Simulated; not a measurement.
# Li2CaF8HfO, PBE: a self-consistent calculation at fixed positions

Program: an electronic-structure code (development build), plane waves with its own PAW datasets. The cell is a crystal's, with a point defect. It was generated, and needn't be a real material.

## Input

Lengths are in Å, energies in eV and positions fractional. Keys for the starting density, mixing and convergence are left out.

```yaml
crystal:
  lattice:
    - [0.019649, 4.999383, 0.038523]
    - [5.118979, 0.019649, -0.027716]
    - [2.597877, 2.469815, -5.095041]
  atoms:
    - { symbol: Li, position: [0.512232, 0.50586, 0.995654] }
    - { symbol: Ca, position: [0.999033, 0.997275, 0.004466] }
    - { symbol: F, position: [0.575955, 0.704138, 0.165293] }
    - { symbol: F, position: [0.306928, 0.749945, 0.817356] }
    - { symbol: F, position: [0.272605, 0.112527, 0.167569] }
    - { symbol: F, position: [0.880507, 0.434019, 0.826976] }
    - { symbol: F, position: [0.008818, 0.599235, 0.363125] }
    - { symbol: F, position: [0.384809, 0.37188, 0.646508] }
    - { symbol: F, position: [0.622875, 0.029527, 0.360962] }
    - { symbol: F, position: [0.969763, 0.994785, 0.633581] }
    - { symbol: Hf, position: [0.237577, 0.747404, 0.498129] }
    - { symbol: Li, position: [0.75304, 0.252562, 0.502679] }
    - { symbol: O, position: [0.890528, 0.506814, 0.060417] }
kpoints:
  mp_grid: { grid: [4, 4, 4], shift: [0.0, 0.5, 0.0] }
magnetization:
  spin_polarized: false
scf:
  occupations: { method: gaussian, width: 0.0172 }
  lower_state_search: "off"
hamiltonian:
  pseudopotentials: { kind: paw }
  xc: pbe
total_charge: -1
basis:
  ecutwfc: 420
```

## Result

- Free energy: -24983.2086 eV per cell, -1921.7853 eV per atom (its zero depends on the PAW datasets)
- Energy extrapolated to zero smearing: -24983.2077 eV per cell
- Valence electrons: 105
- k-points at the start of the run: 32
- Spin: not polarised

Electrons near each atom are the smooth valence density's integral over a sphere (radii in Å: Li 1.40, Ca 1.40, F 0.96, Hf 1.40, O 0.95). The spheres may overlap, only waves up to 11 Å⁻¹ are summed, and the values aren't ionic charges.

| Atom | Electrons |
|---|---|
| Li 1 | 4.08 |
| Ca 2 | 8.81 |
| F 3 | 6.80 |
| F 4 | 6.81 |
| F 5 | 6.81 |
| F 6 | 6.84 |
| F 7 | 6.82 |
| F 8 | 6.80 |
| F 9 | 6.79 |
| F 10 | 6.81 |
| Hf 11 | 24.63 |
| Li 12 | 3.98 |
| O 13 | 5.65 |

Long-wave Fourier components of the smooth valence density, as its integral over the cell times exp(-iG·r), in electrons:

| h k l | d, Å | Re | Im |
|---|---|---|---|
| 0 0 1 | 5.100 | -13.3 | -2.05 |
| 0 1 1 | 4.595 | 0.82 | -20.6 |
| 0 1 0 | 4.555 | -0.41 | 23.3 |
| 1 0 0 | 4.516 | 10.1 | -19.0 |
| 1 0 1 | 4.461 | 8.06 | 24.5 |
| 1 1 1 | 3.591 | -18.7 | -3.24 |
| 1 -1 0 | 3.562 | -18.4 | -4.61 |
| 1 -1 -1 | 2.946 | 23.4 | -4.21 |
| 1 1 0 | 2.941 | 18.8 | -2.63 |
| 1 1 2 | 2.931 | 19.0 | 1.65 |
| 1 -1 1 | 2.895 | 19.0 | -0.80 |
| 0 1 2 | 2.847 | -5.09 | 8.58 |
| 1 0 -1 | 2.832 | -2.87 | 10.4 |
| 0 1 -1 | 2.818 | -6.16 | -6.78 |

This state isn't known to be the ground state.
